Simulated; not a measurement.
# Ag6Se4W2, a composed functional: a self-consistent calculation at fixed positions

Program: an electronic-structure code (development build), plane waves with its own PAW datasets. The cell is disordered. It was generated, and needn't be a real material.

## Input

Lengths are in Å, energies in eV and positions fractional. Keys for the starting density, mixing and convergence are left out.

```yaml
crystal:
  lattice:
    - [5.393771, -0.60013, 0.483621]
    - [0.491796, 6.902402, -0.051897]
    - [0.53626, 0.443045, 6.62998]
  atoms:
    - { symbol: Ag, position: [0.978824, 0.938024, 0.408504] }
    - { symbol: Ag, position: [0.221477, 0.371257, 0.299756] }
    - { symbol: Se, position: [0.469223, 0.959505, 0.45546] }
    - { symbol: Se, position: [0.675435, 0.900845, 0.765925] }
    - { symbol: Ag, position: [0.851868, 0.560991, 0.875139] }
    - { symbol: Ag, position: [0.578184, 0.192555, 0.022954] }
    - { symbol: Ag, position: [0.338595, 0.434015, 0.742653] }
    - { symbol: Ag, position: [0.8108, 0.261616, 0.612267] }
    - { symbol: Se, position: [0.056864, 0.124873, 0.038188] }
    - { symbol: Se, position: [0.137689, 0.887553, 0.765431] }
    - { symbol: W, position: [0.696886, 0.583756, 0.347484] }
    - { symbol: W, position: [0.337936, 0.772473, 0.106613] }
kpoints:
  mp_grid: { grid: [4, 3, 3], shift: [0.5, 0.0, 0.0] }
magnetization:
  spin_polarized: false
scf:
  occupations: { method: fermi_dirac, width: 0.0516 }
  lower_state_search: "off"
hamiltonian:
  pseudopotentials: { kind: paw }
  xc:
    exchange: { pbe: { weight: 1.0, kappa: 0.623, mu: 0.1659 } }
    correlation: pbe
basis:
  ecutwfc: 420
```

## Result

- Free energy: -87622.5680 eV per cell, -7301.8807 eV per atom (its zero depends on the PAW datasets)
- Energy extrapolated to zero smearing: -87622.5360 eV per cell
- Valence electrons: 206
- k-points at the start of the run: 18
- Spin: not polarised

Electrons near each atom are the smooth valence density's integral over a sphere (radii in Å: Ag 1.40, Se 1.40, W 1.40). The spheres may overlap, only waves up to 11 Å⁻¹ are summed, and the values aren't ionic charges.

| Atom | Electrons |
|---|---|
| Ag 1 | 18.22 |
| Ag 2 | 17.98 |
| Se 3 | 14.99 |
| Se 4 | 15.17 |
| Ag 5 | 18.01 |
| Ag 6 | 18.04 |
| Ag 7 | 17.90 |
| Ag 8 | 18.09 |
| Se 9 | 14.96 |
| Se 10 | 15.15 |
| W 11 | 11.85 |
| W 12 | 11.96 |

Long-wave Fourier components of the smooth valence density, as its integral over the cell times exp(-iG·r), in electrons:

| h k l | d, Å | Re | Im |
|---|---|---|---|
| 0 1 0 | 6.897 | 15.5 | -10.6 |
| 0 0 1 | 6.563 | 1.10 | 16.4 |
| 1 0 0 | 5.371 | 4.63 | 3.60 |
| 0 1 1 | 4.935 | -11.3 | -7.83 |
| 0 1 -1 | 4.592 | -2.76 | -2.86 |
| 1 0 1 | 4.536 | -21.1 | -3.08 |
| 1 -1 0 | 4.347 | 5.81 | 0.46 |
| 1 1 0 | 4.136 | 5.91 | 2.44 |
| 1 0 -1 | 3.858 | 15.2 | -6.48 |
| 1 1 1 | 3.801 | -11.6 | 5.99 |
| 1 -1 1 | 3.779 | 0.37 | -24.8 |
| 1 -1 -1 | 3.487 | -10.4 | -1.64 |
| 0 2 0 | 3.448 | 16.3 | 28.7 |
| 0 0 2 | 3.281 | -7.23 | 20.1 |

This state isn't known to be the ground state.
